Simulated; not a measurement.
# Rb2Er2Cd2Te6, PBE: a self-consistent calculation at fixed positions

Program: an electronic-structure code (development build), plane waves with its own PAW datasets. The cell is a known structure type with other elements put in, then strained and with its atoms displaced. It was generated, and needn't be a real material.

## Input

Lengths are in Å, energies in eV and positions fractional. Keys for the starting density, mixing and convergence are left out.

```yaml
crystal:
  lattice:
    - [4.345743, 0.102832, 0.184032]
    - [1.979177, -8.307343, 0.141839]
    - [-0.482729, 0.069383, -11.399756]
  atoms:
    - { symbol: Rb, position: [0.257188, 0.487545, 0.752091] }
    - { symbol: Rb, position: [0.750628, 0.507306, 0.245676] }
    - { symbol: Er, position: [0.000387, 0.003428, 0.504377] }
    - { symbol: Er, position: [0.004333, 0.001989, 0.999377] }
    - { symbol: Cd, position: [0.461289, 0.080994, 0.246463] }
    - { symbol: Cd, position: [0.551286, 0.922127, 0.754086] }
    - { symbol: Te, position: [0.072763, 0.879763, 0.252189] }
    - { symbol: Te, position: [0.942724, 0.130701, 0.749829] }
    - { symbol: Te, position: [0.37405, 0.235005, 0.451826] }
    - { symbol: Te, position: [0.639776, 0.756923, 0.961435] }
    - { symbol: Te, position: [0.616181, 0.758804, 0.541144] }
    - { symbol: Te, position: [0.391236, 0.245595, 0.038775] }
kpoints:
  mp_grid: { grid: [4, 2, 2], shift: [0.0, 0.0, 0.5] }
magnetization:
  spin_polarized: false
scf:
  occupations: { method: fermi_dirac }
  lower_state_search: "off"
hamiltonian:
  pseudopotentials: { kind: paw }
  xc: pbe
basis:
  ecutwfc: 420
```

## Result

- Free energy: -89106.5828 eV per cell, -7425.5486 eV per atom (its zero depends on the PAW datasets)
- Energy extrapolated to zero smearing: -89106.0036 eV per cell
- Valence electrons: 198
- k-points at the start of the run: 8
- Spin: not polarised

Electrons near each atom are the smooth valence density's integral over a sphere (radii in Å: Rb 1.40, Er 1.40, Cd 1.40, Te 1.40). The spheres may overlap, only waves up to 11 Å⁻¹ are summed, and the values aren't ionic charges.

| Atom | Electrons |
|---|---|
| Rb 1 | 7.45 |
| Rb 2 | 7.44 |
| Er 3 | 20.04 |
| Er 4 | 20.03 |
| Cd 5 | 18.90 |
| Cd 6 | 18.84 |
| Te 7 | 14.25 |
| Te 8 | 14.25 |
| Te 9 | 14.23 |
| Te 10 | 14.20 |
| Te 11 | 14.19 |
| Te 12 | 14.20 |

Long-wave Fourier components of the smooth valence density, as its integral over the cell times exp(-iG·r), in electrons:

| h k l | d, Å | Re | Im |
|---|---|---|---|
| 0 0 1 | 11.368 | 1.34 | -0.01 |
| 0 1 0 | 8.351 | 82.4 | -1.93 |
| 0 1 -1 | 6.779 | 10.4 | -0.13 |
| 0 1 1 | 6.683 | -11.8 | -0.14 |
| 0 0 2 | 5.684 | 9.27 | 0.35 |
| 0 1 -2 | 4.732 | 3.12 | 1.01 |
| 0 1 2 | 4.666 | 4.26 | 1.18 |
| 1 0 0 | 4.241 | -8.79 | 0.77 |
| 0 2 0 | 4.176 | 15.6 | -1.68 |
| 1 1 0 | 4.144 | -10.0 | -0.40 |
| 1 0 -1 | 4.081 | 14.7 | 0.07 |
| 1 1 -1 | 4.005 | -13.1 | 2.52 |
| 0 2 -1 | 3.939 | 6.03 | 1.42 |
| 0 2 1 | 3.901 | -5.64 | 1.33 |

This state isn't known to be the ground state.
